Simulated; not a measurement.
# Ca4Mg8, revPBE: a self-consistent calculation at fixed positions

Program: an electronic-structure code (development build), plane waves with its own PAW datasets. The cell is strained, with displaced atoms. It was generated, and needn't be a real material.

## Input

Lengths are in Å, energies in eV and positions fractional. Keys for the starting density, mixing and convergence are left out.

```yaml
crystal:
  lattice:
    - [3.199415, 5.535493, -0.046206]
    - [-3.064233, 5.457445, -0.013983]
    - [-0.052274, -0.056373, 10.134728]
  atoms:
    - { symbol: Ca, position: [0.346742, 0.31534, 0.065618] }
    - { symbol: Ca, position: [0.674834, 0.645582, 0.558919] }
    - { symbol: Ca, position: [0.325339, 0.33586, 0.439244] }
    - { symbol: Ca, position: [0.663371, 0.684123, 0.936684] }
    - { symbol: Mg, position: [0.000113, 0.002869, 0.995825] }
    - { symbol: Mg, position: [0.98337, 0.994909, 0.501606] }
    - { symbol: Mg, position: [0.824716, 0.852563, 0.251879] }
    - { symbol: Mg, position: [0.154228, 0.66735, 0.758052] }
    - { symbol: Mg, position: [0.333565, 0.828176, 0.248771] }
    - { symbol: Mg, position: [0.163781, 0.183711, 0.747844] }
    - { symbol: Mg, position: [0.844045, 0.331248, 0.250164] }
    - { symbol: Mg, position: [0.655229, 0.161756, 0.749229] }
kpoints:
  mp_grid: { grid: [4, 4, 2], shift: [0.0, 0.5, 0.5] }
magnetization:
  spin_polarized: false
scf:
  occupations: { method: fermi_dirac }
  lower_state_search: "off"
hamiltonian:
  pseudopotentials: { kind: paw }
  xc: revpbe
basis:
  ecutwfc: 420
```

## Result

- Free energy: -22688.1250 eV per cell, -1890.6771 eV per atom (its zero depends on the PAW datasets)
- Energy extrapolated to zero smearing: -22687.9979 eV per cell
- Valence electrons: 120
- k-points at the start of the run: 16
- Spin: not polarised

Electrons near each atom are the smooth valence density's integral over a sphere (radii in Å: Ca 1.40, Mg 1.40). The spheres may overlap, only waves up to 11 Å⁻¹ are summed, and the values aren't ionic charges.

| Atom | Electrons |
|---|---|
| Ca 1 | 8.34 |
| Ca 2 | 8.34 |
| Ca 3 | 8.34 |
| Ca 4 | 8.34 |
| Mg 5 | 8.87 |
| Mg 6 | 8.86 |
| Mg 7 | 8.86 |
| Mg 8 | 8.86 |
| Mg 9 | 8.84 |
| Mg 10 | 8.85 |
| Mg 11 | 8.86 |
| Mg 12 | 8.86 |

Long-wave Fourier components of the smooth valence density, as its integral over the cell times exp(-iG·r), in electrons:

| h k l | d, Å | Re | Im |
|---|---|---|---|
| 0 0 1 | 10.134 | 0.05 | 0.11 |
| 1 0 0 | 5.499 | 10.6 | 1.23 |
| 1 1 0 | 5.495 | 8.09 | 2.19 |
| 0 1 0 | 5.384 | 11.1 | -1.19 |
| 0 0 2 | 5.067 | -12.4 | 0.90 |
| 1 0 -1 | 4.863 | -5.56 | -1.76 |
| 1 1 -1 | 4.853 | 5.24 | 1.37 |
| 1 1 1 | 4.809 | -6.30 | -2.16 |
| 1 0 1 | 4.805 | 3.56 | -0.43 |
| 0 1 1 | 4.761 | 6.44 | -0.60 |
| 0 1 -1 | 4.748 | -2.39 | 1.68 |
| 1 0 -2 | 3.753 | -1.98 | 0.05 |
| 1 1 -2 | 3.745 | 0.69 | -0.42 |
| 1 1 2 | 3.705 | -1.19 | -0.66 |

This state isn't known to be the ground state.
